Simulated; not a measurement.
# F6FeSn, PBE with spin-orbit coupling: a self-consistent calculation at fixed positions

Program: an electronic-structure code (development build), plane waves with its own PAW datasets. The cell is strained, with displaced atoms. It was generated, and needn't be a real material.

## Input

Lengths are in Å, energies in eV and positions fractional. Keys for the starting density, mixing and convergence are left out.

```yaml
crystal:
  lattice:
    - [5.247221, 0.032182, 0.061722]
    - [-2.59574, 4.480477, 0.068046]
    - [-2.559419, 1.584353, 4.763113]
  atoms:
    - { symbol: F, position: [0.368304, 0.897761, 0.275622] }
    - { symbol: F, position: [0.023093, 0.221287, 0.209974] }
    - { symbol: F, position: [0.763177, 0.586594, 0.212188] }
    - { symbol: F, position: [0.602835, 0.997933, 0.784158] }
    - { symbol: F, position: [0.002694, 0.819311, 0.723327] }
    - { symbol: F, position: [0.18336, 0.473851, 0.718784] }
    - { symbol: Fe, position: [0.50587, 0.564873, 0.456118], spin: 4, spin_axis: [0.99991, 0.00613, 0.01176] }
    - { symbol: Sn, position: [0.046828, 0.049512, 0.981121] }
kpoints:
  mp_grid: { grid: [4, 4, 4], shift: [0.5, 0.0, 0.0] }
magnetization:
  noncollinear: true
  spin_orbit: true
scf:
  occupations: { method: gaussian, width: 0.0792 }
hamiltonian:
  pseudopotentials: { kind: paw_fr }
  xc: pbe
basis:
  ecutwfc: 420
```

## Result

- Free energy: -15356.0445 eV per cell, -1919.5056 eV per atom (its zero depends on the PAW datasets)
- Energy extrapolated to zero smearing: -15356.0445 eV per cell
- Valence electrons: 72
- k-points at the start of the run: 64
- Spin: spinor wavefunctions
- Total spin moment of the cell: about (3.6, -1.6, 0.6) μB

Electrons near each atom are the smooth valence density's integral over a sphere (radii in Å: F 0.96, Fe 1.40, Sn 1.40). The spheres may overlap, only waves up to 11 Å⁻¹ are summed, and the values aren't ionic charges. The spin moments are the program's own, under a smooth weight round each atom that overlaps its neighbours', so an atom can show some of a neighbour's spin and they needn't add up to the total.

| Atom | Electrons | Spin moment (x, y, z), μB |
|---|---|---|
| F 1 | 6.78 | 0.29, -0.13, 0.05 |
| F 2 | 6.70 | 0.03, -0.01, 0.01 |
| F 3 | 6.66 | 0.08, -0.04, 0.01 |
| F 4 | 6.68 | 0.01, -0.01, 0.00 |
| F 5 | 6.63 | 0.04, -0.02, 0.01 |
| F 6 | 6.69 | 0.04, -0.02, 0.01 |
| Fe 7 | 14.89 | 3.13, -1.42, 0.54 |
| Sn 8 | 12.64 | 0.01, -0.01, 0.00 |

Long-wave Fourier components of the smooth valence density, as its integral over the cell times exp(-iG·r), in electrons:

| h k l | d, Å | Re | Im |
|---|---|---|---|
| 0 0 1 | 4.757 | -1.27 | -2.24 |
| 1 0 0 | 4.391 | 3.06 | -3.65 |
| 1 -1 -1 | 4.301 | 2.91 | 1.22 |
| 0 1 0 | 4.234 | 1.10 | 7.67 |
| 0 1 1 | 3.878 | 18.3 | -3.58 |
| 1 -1 0 | 3.808 | 15.8 | 8.02 |
| 1 0 -1 | 3.768 | 17.4 | -5.14 |
| 1 0 1 | 2.867 | 20.3 | 5.85 |
| 1 -1 -2 | 2.800 | 22.7 | -0.48 |
| 0 1 -1 | 2.737 | 18.3 | -13.1 |
| 2 -1 -1 | 2.623 | 0.86 | 0.17 |
| 1 1 0 | 2.614 | 7.34 | -11.0 |
| 1 -2 -1 | 2.588 | 1.57 | 3.56 |
| 0 1 2 | 2.458 | -6.81 | -0.39 |

This state isn't known to be the ground state.
